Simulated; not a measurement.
# Cs4Si2AsP3, CAM-B3LYP: a self-consistent calculation at fixed positions

Program: an electronic-structure code (development build), plane waves with its own PAW datasets. The cell is a crystal's, with a point defect. It was generated, and needn't be a real material.

## Input

Lengths are in Å, energies in eV and positions fractional. Keys for the starting density, mixing and convergence are left out.

```yaml
crystal:
  lattice:
    - [0.061152, 0.026603, 6.405358]
    - [7.325177, -3.935953, 3.256373]
    - [7.097809, 3.621275, -3.116945]
  atoms:
    - { symbol: Cs, position: [0.351557, 0.007304, 0.701291] }
    - { symbol: Cs, position: [0.654616, 0.998703, 0.289982] }
    - { symbol: Cs, position: [0.104374, 0.738261, 0.990241] }
    - { symbol: Cs, position: [0.829802, 0.308725, 0.018436] }
    - { symbol: Si, position: [0.263803, 0.493113, 0.461993] }
    - { symbol: Si, position: [0.792476, 0.50212, 0.513578] }
    - { symbol: As, position: [0.317598, 0.716959, 0.401795] }
    - { symbol: P, position: [0.638586, 0.262959, 0.538593] }
    - { symbol: P, position: [0.161681, 0.461178, 0.713248] }
    - { symbol: P, position: [0.869521, 0.575226, 0.286416] }
kpoints:
  mp_grid: { grid: [2, 2, 2], shift: [0, 0, 0] }
magnetization:
  spin_polarized: false
scf:
  occupations: { method: fermi_dirac, width: 0.0428 }
hamiltonian:
  pseudopotentials: { kind: paw }
  xc: cam_b3lyp
basis:
  ecutwfc: 420
```

## Result

The hybrid ran on the mesh above. Its free energy and density were then corrected to a 4×3×3 mesh, by adding the change that a BLYP run showed between the two meshes.

- Free energy: -31210.1314 eV per cell, -3121.0131 eV per atom (its zero depends on the PAW datasets)
- Valence electrons: 74
- k-points at the start of the run: 8
- Spin: not polarised

Electrons near each atom are the smooth valence density's integral over a sphere (radii in Å: Cs 1.40, Si 1.40, As 1.40, P 1.39). The spheres may overlap, only waves up to 11 Å⁻¹ are summed, and the values aren't ionic charges.

| Atom | Electrons |
|---|---|
| Cs 1 | 6.68 |
| Cs 2 | 6.69 |
| Cs 3 | 6.71 |
| Cs 4 | 6.67 |
| Si 5 | 4.23 |
| Si 6 | 3.64 |
| As 7 | 14.46 |
| P 8 | 4.58 |
| P 9 | 4.64 |
| P 10 | 4.97 |

Long-wave Fourier components of the smooth valence density, as its integral over the cell times exp(-iG·r), in electrons:

| h k l | d, Å | Re | Im |
|---|---|---|---|
| 0 1 1 | 7.205 | 14.9 | -4.61 |
| 0 1 0 | 6.832 | -6.52 | 10.3 |
| 0 0 1 | 6.589 | -13.4 | -7.90 |
| 1 1 0 | 5.895 | 9.13 | 1.88 |
| 1 0 -1 | 5.811 | 7.20 | 7.06 |
| 1 0 0 | 4.913 | -2.20 | -7.79 |
| 1 1 -1 | 4.870 | -5.46 | 6.87 |
| 0 2 1 | 4.140 | -9.50 | 12.5 |
| 1 2 0 | 4.118 | -6.46 | 8.60 |
| 1 -1 -1 | 4.085 | -2.86 | -11.7 |
| 1 1 1 | 4.034 | -1.28 | -5.40 |
| 0 1 2 | 3.979 | -24.1 | -1.50 |
| 1 0 -2 | 3.957 | -3.71 | 3.03 |
| 1 2 1 | 3.879 | 4.48 | -6.13 |

This state isn't known to be the ground state.
